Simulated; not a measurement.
# Sn2As2Na2TbBi2ClO4, PBE: a self-consistent calculation at fixed positions

Program: an electronic-structure code (development build), plane waves with its own PAW datasets. The cell is a stack of two films. It was generated, and needn't be a real material.

## Input

Lengths are in Å, energies in eV and positions fractional. Keys for the starting density, mixing and convergence are left out.

```yaml
crystal:
  lattice:
    - [10.365925, -0.081176, 0.018415]
    - [-0.030925, 3.996518, -0.027622]
    - [0.014699, -0.057873, 8.50123]
  atoms:
    - { symbol: Sn, position: [0.506253, 0.693642, 0.246981] }
    - { symbol: Sn, position: [0.001449, 0.710994, 0.249909] }
    - { symbol: As, position: [0.630732, 0.212942, 0.087693] }
    - { symbol: As, position: [0.119758, 0.208352, 0.407735] }
    - { symbol: Na, position: [0.782428, 0.188762, 0.402794] }
    - { symbol: Na, position: [0.289754, 0.206216, 0.084508] }
    - { symbol: Tb, position: [0.606145, 0.489484, 0.840815] }
    - { symbol: Bi, position: [0.328562, 0.965292, 0.646975] }
    - { symbol: Bi, position: [0.891675, 0.988544, 0.656472] }
    - { symbol: Cl, position: [0.104538, 0.494486, 0.86098] }
    - { symbol: O, position: [0.443417, 0.985636, 0.849643] }
    - { symbol: O, position: [0.445224, 0.50794, 0.659884] }
    - { symbol: O, position: [0.760534, 0.997089, 0.843128] }
    - { symbol: O, position: [0.762011, 0.495274, 0.651687] }
kpoints:
  mp_grid: { grid: [2, 5, 2], shift: [0.0, 0.5, 0.5] }
magnetization:
  spin_polarized: false
scf:
  occupations: { method: fermi_dirac }
  lower_state_search: "off"
hamiltonian:
  pseudopotentials: { kind: paw }
  xc: pbe
basis:
  ecutwfc: 420
```

## Result

- Free energy: -62814.3392 eV per cell, -4486.7385 eV per atom (its zero depends on the PAW datasets)
- Energy extrapolated to zero smearing: -62813.9035 eV per cell
- Valence electrons: 156
- k-points at the start of the run: 10
- Spin: not polarised

Electrons near each atom are the smooth valence density's integral over a sphere (radii in Å: Sn 1.40, As 1.40, Na 1.40, Tb 1.40, Bi 1.40, Cl 1.28, O 0.95). The spheres may overlap, only waves up to 11 Å⁻¹ are summed, and the values aren't ionic charges.

| Atom | Electrons |
|---|---|
| Sn 1 | 12.14 |
| Sn 2 | 12.15 |
| As 3 | 14.10 |
| As 4 | 13.95 |
| Na 5 | 8.37 |
| Na 6 | 8.18 |
| Tb 7 | 16.95 |
| Bi 8 | 12.69 |
| Bi 9 | 12.72 |
| Cl 10 | 6.12 |
| O 11 | 5.57 |
| O 12 | 5.57 |
| O 13 | 5.58 |
| O 14 | 5.55 |

Long-wave Fourier components of the smooth valence density, as its integral over the cell times exp(-iG·r), in electrons:

| h k l | d, Å | Re | Im |
|---|---|---|---|
| 1 0 0 | 10.365 | -14.5 | 12.5 |
| 0 0 1 | 8.501 | -1.01 | 11.1 |
| 1 0 1 | 6.584 | -34.3 | -4.48 |
| 1 0 -1 | 6.562 | -17.0 | 20.9 |
| 2 0 0 | 5.183 | 7.13 | -10.8 |
| 2 0 1 | 4.432 | -13.4 | -36.0 |
| 2 0 -1 | 4.418 | 21.6 | -6.69 |
| 0 0 2 | 4.250 | -25.4 | -0.93 |
| 0 1 0 | 3.996 | 5.51 | -15.3 |
| 1 0 2 | 3.937 | -0.04 | 3.24 |
| 1 0 -2 | 3.928 | 9.95 | -15.3 |
| 1 -1 0 | 3.748 | 9.18 | -6.99 |
| 1 1 0 | 3.709 | 13.6 | -7.61 |
| 0 1 -1 | 3.635 | -7.26 | -2.92 |

This state isn't known to be the ground state.
